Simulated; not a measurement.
# F6FeNb, a composed functional: a self-consistent calculation at fixed positions

Program: an electronic-structure code (development build), plane waves with its own PAW datasets. The cell is strained, with displaced atoms. It was generated, and needn't be a real material.

## Input

Lengths are in Å, energies in eV and positions fractional. Keys for the starting density, mixing and convergence are left out.

```yaml
crystal:
  lattice:
    - [2.725964, 4.7771, 0.059429]
    - [-2.743064, 4.786973, 0.031866]
    - [0.029794, -3.14195, 4.692292]
  atoms:
    - { symbol: F, position: [0.350435, 0.171724, 0.261538] }
    - { symbol: F, position: [0.719195, 0.352512, 0.251569] }
    - { symbol: F, position: [0.169727, 0.728038, 0.242145] }
    - { symbol: F, position: [0.644835, 0.824778, 0.726474] }
    - { symbol: F, position: [0.264181, 0.639069, 0.754838] }
    - { symbol: F, position: [0.830339, 0.263793, 0.727558] }
    - { symbol: Fe, position: [0.978795, 0.999432, 0.972403] }
    - { symbol: Nb, position: [0.493728, 0.510113, 0.500856] }
kpoints:
  mp_grid: { grid: [3, 3, 2], shift: [0, 0, 0] }
magnetization:
  spin_polarized: false
scf:
  occupations: { method: cold, width: 0.1394 }
hamiltonian:
  pseudopotentials: { kind: paw }
  xc: { exchange: pbe, correlation: pbe, exx: { coeff: 0.076 } }
basis:
  ecutwfc: 420
```

## Result

The hybrid ran on the mesh above. Its free energy and density were then corrected to a 4×4×4 mesh, by adding the change that a PBE run showed between the two meshes.

- Free energy: -13884.8232 eV per cell, -1735.6029 eV per atom (its zero depends on the PAW datasets)
- Valence electrons: 71
- k-points at the start of the run: 10
- Spin: not polarised

Electrons near each atom are the smooth valence density's integral over a sphere (radii in Å: F 0.96, Fe 1.40, Nb 1.40). The spheres may overlap, only waves up to 11 Å⁻¹ are summed, and the values aren't ionic charges.

| Atom | Electrons |
|---|---|
| F 1 | 6.71 |
| F 2 | 6.75 |
| F 3 | 6.73 |
| F 4 | 6.76 |
| F 5 | 6.73 |
| F 6 | 6.75 |
| Fe 7 | 15.25 |
| Nb 8 | 11.97 |

Long-wave Fourier components of the smooth valence density, as its integral over the cell times exp(-iG·r), in electrons:

| h k l | d, Å | Re | Im |
|---|---|---|---|
| 0 0 1 | 4.722 | 2.22 | 2.23 |
| 1 0 0 | 4.520 | 0.94 | 1.18 |
| 0 1 0 | 4.509 | 0.94 | 0.41 |
| 1 1 -1 | 4.504 | 2.34 | 0.84 |
| 1 1 0 | 3.999 | 29.5 | 2.35 |
| 0 1 -1 | 3.946 | 28.4 | -1.61 |
| 1 0 -1 | 3.906 | 29.7 | -2.29 |
| 1 0 1 | 2.862 | 10.1 | 2.61 |
| 0 1 1 | 2.841 | 9.33 | 2.26 |
| 1 1 -2 | 2.820 | 10.6 | -2.69 |
| 1 2 -1 | 2.758 | 3.58 | -0.06 |
| 2 1 -1 | 2.749 | 3.44 | -0.59 |
| 1 -1 0 | 2.734 | 4.40 | 2.09 |
| 1 1 1 | 2.458 | 7.38 | 3.78 |

This state isn't known to be the ground state.
